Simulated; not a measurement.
# O2F4Sn4, a composed functional: a self-consistent calculation at fixed positions

Program: an electronic-structure code (development build), plane waves with its own PAW datasets. The cell is disordered. It was generated, and needn't be a real material.

## Input

Lengths are in Å, energies in eV and positions fractional. Keys for the starting density, mixing and convergence are left out.

```yaml
crystal:
  lattice:
    - [6.266649, -0.872326, 0.383278]
    - [-0.202355, 5.978989, -1.155545]
    - [-0.614915, -0.439403, 5.718724]
  atoms:
    - { symbol: O, position: [0.800121, 0.958293, 0.240821] }
    - { symbol: O, position: [0.240718, 0.074405, 0.990696] }
    - { symbol: F, position: [0.82786, 0.117354, 0.61979] }
    - { symbol: F, position: [0.014443, 0.769235, 0.992625] }
    - { symbol: F, position: [0.337225, 0.362934, 0.282899] }
    - { symbol: F, position: [0.222387, 0.594956, 0.147841] }
    - { symbol: Sn, position: [0.197362, 0.440836, 0.705505] }
    - { symbol: Sn, position: [0.162842, 0.896407, 0.504171] }
    - { symbol: Sn, position: [0.711957, 0.578489, 0.612152] }
    - { symbol: Sn, position: [0.678633, 0.291184, 0.035867] }
kpoints:
  mp_grid: { grid: [3, 3, 3], shift: [0.0, 0.0, 0.0] }
magnetization:
  spin_polarized: false
scf:
  occupations: { method: tetrahedron }
  lower_state_search: "off"
hamiltonian:
  pseudopotentials: { kind: paw }
  xc: { exchange: r2scan, correlation: pbe }
basis:
  ecutwfc: 500
```

## Result

- Free energy: -28513.5424 eV per cell, -2851.3542 eV per atom (its zero depends on the PAW datasets)
- Valence electrons: 96
- k-points at the start of the run: 14
- Spin: not polarised

Electrons near each atom are the smooth valence density's integral over a sphere (radii in Å: O 0.95, F 0.96, Sn 1.40). The spheres may overlap, only waves up to 11 Å⁻¹ are summed, and the values aren't ionic charges.

| Atom | Electrons |
|---|---|
| O 1 | 5.26 |
| O 2 | 5.27 |
| F 3 | 6.63 |
| F 4 | 6.59 |
| F 5 | 6.62 |
| F 6 | 6.68 |
| Sn 7 | 11.82 |
| Sn 8 | 11.77 |
| Sn 9 | 11.87 |
| Sn 10 | 11.75 |

Long-wave Fourier components of the smooth valence density, as its integral over the cell times exp(-iG·r), in electrons:

| h k l | d, Å | Re | Im |
|---|---|---|---|
| 1 0 0 | 6.213 | 11.6 | -6.46 |
| 0 1 0 | 5.771 | -8.37 | -3.09 |
| 0 0 1 | 5.551 | -1.76 | 3.76 |
| 1 -1 0 | 4.712 | 4.56 | -9.50 |
| 0 1 -1 | 4.682 | -1.40 | -0.74 |
| 1 0 -1 | 4.328 | 0.56 | -5.21 |
| 1 0 1 | 3.974 | -6.23 | 5.92 |
| 1 -1 1 | 3.904 | -11.4 | -5.64 |
| 1 1 0 | 3.869 | 15.6 | 16.0 |
| 1 1 -1 | 3.594 | -12.1 | 17.5 |
| 0 1 1 | 3.550 | -0.50 | -13.2 |
| 1 -1 -1 | 3.345 | -9.85 | -5.58 |
| 2 0 0 | 3.107 | -36.3 | -13.8 |
| 2 -1 0 | 2.990 | 1.41 | -1.55 |

This state isn't known to be the ground state.
